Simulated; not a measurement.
# Ga4Br4Te4, r2SCAN: a self-consistent calculation at fixed positions

Program: an electronic-structure code (development build), plane waves with its own PAW datasets. The cell is a known structure type with other elements put in, at an estimated volume, with no exact symmetry. It was generated, and needn't be a real material.

## Input

Lengths are in Å, energies in eV and positions fractional. Keys for the starting density, mixing and convergence are left out.

```yaml
crystal:
  lattice:
    - [6.10102858, 0.00348574, -0.12074881]
    - [0.00861636, 14.75522203, 0.21297917]
    - [-0.08422728, 0.06009823, 4.25775668]
  atoms:
    - { symbol: Ga, position: [0.0215, 0.315674, 0.015568] }
    - { symbol: Ga, position: [0.988506, 0.685447, 0.979991] }
    - { symbol: Ga, position: [0.530324, 0.189138, 0.490789] }
    - { symbol: Ga, position: [0.482107, 0.815981, 0.519082] }
    - { symbol: Br, position: [0.273509, 0.427761, 0.997196] }
    - { symbol: Br, position: [0.741374, 0.568708, 0.98181] }
    - { symbol: Br, position: [0.76084, 0.073728, 0.492728] }
    - { symbol: Br, position: [0.237751, 0.927748, 0.499102] }
    - { symbol: Te, position: [0.240148, 0.154174, 0.9843] }
    - { symbol: Te, position: [0.752581, 0.849349, 0.002937] }
    - { symbol: Te, position: [0.739519, 0.346411, 0.503316] }
    - { symbol: Te, position: [0.258942, 0.655641, 0.526983] }
kpoints:
  mp_grid: { grid: [3, 2, 4], shift: [0.0, 0.5, 0.0] }
magnetization:
  spin_polarized: false
scf:
  occupations: { method: methfessel_paxton, width: 0.0171 }
  lower_state_search: "off"
hamiltonian:
  pseudopotentials: { kind: paw }
  xc: r2scan
basis:
  ecutwfc: 500
```

## Result

- Free energy: -54319.2646 eV per cell, -4526.6054 eV per atom (its zero depends on the PAW datasets)
- Energy extrapolated to zero smearing: -54319.2646 eV per cell
- Valence electrons: 144
- k-points at the start of the run: 12
- Spin: not polarised

Electrons near each atom are the smooth valence density's integral over a sphere (radii in Å: Ga 1.40, Br 1.40, Te 1.40). The spheres may overlap, only waves up to 11 Å⁻¹ are summed, and the values aren't ionic charges.

| Atom | Electrons |
|---|---|
| Ga 1 | 12.00 |
| Ga 2 | 11.98 |
| Ga 3 | 12.07 |
| Ga 4 | 12.08 |
| Br 5 | 6.15 |
| Br 6 | 6.13 |
| Br 7 | 6.19 |
| Br 8 | 6.19 |
| Te 9 | 14.04 |
| Te 10 | 14.06 |
| Te 11 | 14.08 |
| Te 12 | 14.07 |

Long-wave Fourier components of the smooth valence density, as its integral over the cell times exp(-iG·r), in electrons:

| h k l | d, Å | Re | Im |
|---|---|---|---|
| 0 1 0 | 14.751 | 0.02 | -0.41 |
| 0 2 0 | 7.375 | -38.1 | 1.09 |
| 1 0 0 | 6.097 | -0.78 | 0.22 |
| 1 1 0 | 5.639 | -13.2 | 0.52 |
| 1 -1 0 | 5.631 | -15.8 | 0.61 |
| 0 3 0 | 4.917 | 0.02 | 1.01 |
| 1 2 0 | 4.704 | -27.2 | -0.77 |
| 1 -2 0 | 4.695 | 27.6 | 2.24 |
| 0 0 1 | 4.254 | 0.04 | 4.52 |
| 0 1 1 | 4.119 | -9.67 | -1.20 |
| 0 1 -1 | 4.057 | -0.84 | 1.31 |
| 1 3 0 | 3.831 | 34.1 | -2.27 |
| 1 -3 0 | 3.824 | 36.6 | -0.84 |
| 0 2 1 | 3.731 | 4.23 | -1.65 |

This state isn't known to be the ground state.
